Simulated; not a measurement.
# Tm2Li2, PBE: a self-consistent calculation at fixed positions

Program: an electronic-structure code (development build), plane waves with its own PAW datasets. The cell is a known structure type with other elements put in, at an estimated volume. It was generated, and needn't be a real material.

## Input

Lengths are in Å, energies in eV and positions fractional. Keys for the starting density, mixing and convergence are left out.

```yaml
crystal:
  lattice:
    - [1.51757774, 2.62852669, 0.0]
    - [-1.51757774, 2.62852669, 4.66361512]
    - [3.03515548, 0.0, 4.66361512]
  atoms:
    - { symbol: Tm, position: [0.25, 0.4167, 0.0833], spin: 2.0 }
    - { symbol: Tm, position: [0.75, 0.9167, 0.5833], spin: 2.0 }
    - { symbol: Li, position: [0.0, 0.0, 0.0] }
    - { symbol: Li, position: [0.5, 0.5, 0.5] }
kpoints:
  mp_grid: { grid: [6, 4, 4], shift: [0.5, 0.5, 0.5] }
magnetization:
  spin_polarized: true
scf:
  occupations: { method: fermi_dirac }
hamiltonian:
  pseudopotentials: { kind: paw }
  xc: pbe
basis:
  ecutwfc: 420
```

## Result

- Free energy: -26230.6584 eV per cell, -6557.6646 eV per atom (its zero depends on the PAW datasets)
- Energy extrapolated to zero smearing: -26230.4394 eV per cell
- Valence electrons: 52
- k-points at the start of the run: 30
- Spin: collinear
- Total spin moment of the cell: about 2.4 μB

Electrons near each atom are the smooth valence density's integral over a sphere (radii in Å: Tm 1.40, Li 1.40). The spheres may overlap, only waves up to 11 Å⁻¹ are summed, and the values aren't ionic charges. The spin moments are the program's own, from other spheres that don't overlap.

| Atom | Electrons | Spin moment, μB |
|---|---|---|
| Tm 1 | 21.17 | 1.26 |
| Tm 2 | 21.17 | 1.26 |
| Li 3 | 2.87 | -0.01 |
| Li 4 | 2.87 | -0.01 |

Long-wave Fourier components of the smooth valence density, as its integral over the cell times exp(-iG·r), in electrons:

| h k l | d, Å | Re | Im |
|---|---|---|---|
| 0 1 1 | 4.664 | -33.6 | 0.00 |
| 1 0 1 | 2.628 | -11.0 | -24.9 |
| 1 1 0 | 2.628 | -11.0 | 24.9 |
| 0 1 -1 | 2.628 | -11.0 | -24.9 |
| 0 2 2 | 2.332 | 29.8 | 0.00 |
| 1 0 -1 | 2.290 | 16.2 | -22.7 |
| 1 1 2 | 2.290 | 16.2 | 22.7 |
| 1 2 1 | 2.290 | 16.2 | -22.7 |
| 1 -1 0 | 2.290 | 16.2 | 22.7 |
| 0 0 2 | 2.290 | 16.2 | -22.7 |
| 0 2 0 | 2.290 | 16.2 | 22.7 |
| 1 3 2 | 1.744 | -7.25 | 17.3 |
| 1 2 3 | 1.744 | -7.25 | -17.3 |
| 1 -1 -2 | 1.744 | -7.25 | 17.3 |

This state isn't known to be the ground state. An open f shell has many self-consistent states, and a run often ends in a higher one.
